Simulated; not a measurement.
# Ta2S4, BLYP: a self-consistent calculation at fixed positions

Program: an electronic-structure code (development build), plane waves with its own PAW datasets. The cell is a known structure type with other elements put in, at an estimated volume, with no exact symmetry. It was generated, and needn't be a real material.

## Input

Lengths are in Å, energies in eV and positions fractional. Keys for the starting density, mixing and convergence are left out.

```yaml
crystal:
  lattice:
    - [3.17961034, 0.05145288, 0.10614088]
    - [-1.54524468, 2.77315594, -0.06557499]
    - [0.38744407, -0.05270669, 12.763043]
  atoms:
    - { symbol: Ta, position: [0.010515, 0.997914, 0.250142] }
    - { symbol: Ta, position: [0.980283, 0.003589, 0.749536] }
    - { symbol: S, position: [0.332951, 0.666047, 0.116303] }
    - { symbol: S, position: [0.653304, 0.324637, 0.623184] }
    - { symbol: S, position: [0.334825, 0.670164, 0.381382] }
    - { symbol: S, position: [0.660564, 0.342456, 0.878229] }
kpoints:
  mp_grid: { grid: [6, 6, 2], shift: [0.5, 0.5, 0.5] }
magnetization:
  spin_polarized: false
scf:
  occupations: { method: fermi_dirac }
  lower_state_search: "off"
hamiltonian:
  pseudopotentials: { kind: paw }
  xc: blyp
basis:
  ecutwfc: 420
```

## Result

- Free energy: -23544.0608 eV per cell, -3924.0101 eV per atom (its zero depends on the PAW datasets)
- Energy extrapolated to zero smearing: -23543.9905 eV per cell
- Valence electrons: 50
- k-points at the start of the run: 36
- Spin: not polarised

Electrons near each atom are the smooth valence density's integral over a sphere (radii in Å: Ta 1.40, S 1.32). The spheres may overlap, only waves up to 11 Å⁻¹ are summed, and the values aren't ionic charges.

| Atom | Electrons |
|---|---|
| Ta 1 | 11.34 |
| Ta 2 | 11.46 |
| S 3 | 5.44 |
| S 4 | 5.53 |
| S 5 | 5.46 |
| S 6 | 5.51 |

Long-wave Fourier components of the smooth valence density, as its integral over the cell times exp(-iG·r), in electrons:

| h k l | d, Å | Re | Im |
|---|---|---|---|
| 0 0 1 | 12.742 | 0.04 | 0.26 |
| 0 0 2 | 6.371 | -20.5 | -0.03 |
| 0 0 3 | 4.247 | 0.32 | -0.49 |
| 0 0 4 | 3.186 | 2.46 | -0.01 |
| 1 0 0 | 2.800 | 7.08 | 0.22 |
| 0 1 0 | 2.798 | 7.42 | -0.05 |
| 1 0 1 | 2.764 | -6.47 | -0.21 |
| 0 1 -1 | 2.738 | -5.84 | 0.15 |
| 0 1 1 | 2.727 | 5.33 | 0.01 |
| 1 -1 0 | 2.723 | 7.34 | 0.23 |
| 1 0 -1 | 2.706 | 6.29 | 0.25 |
| 1 -1 1 | 2.696 | 4.03 | 0.06 |
| 1 -1 -1 | 2.631 | -3.67 | -0.12 |
| 1 0 2 | 2.613 | -11.2 | -0.51 |

This state isn't known to be the ground state.
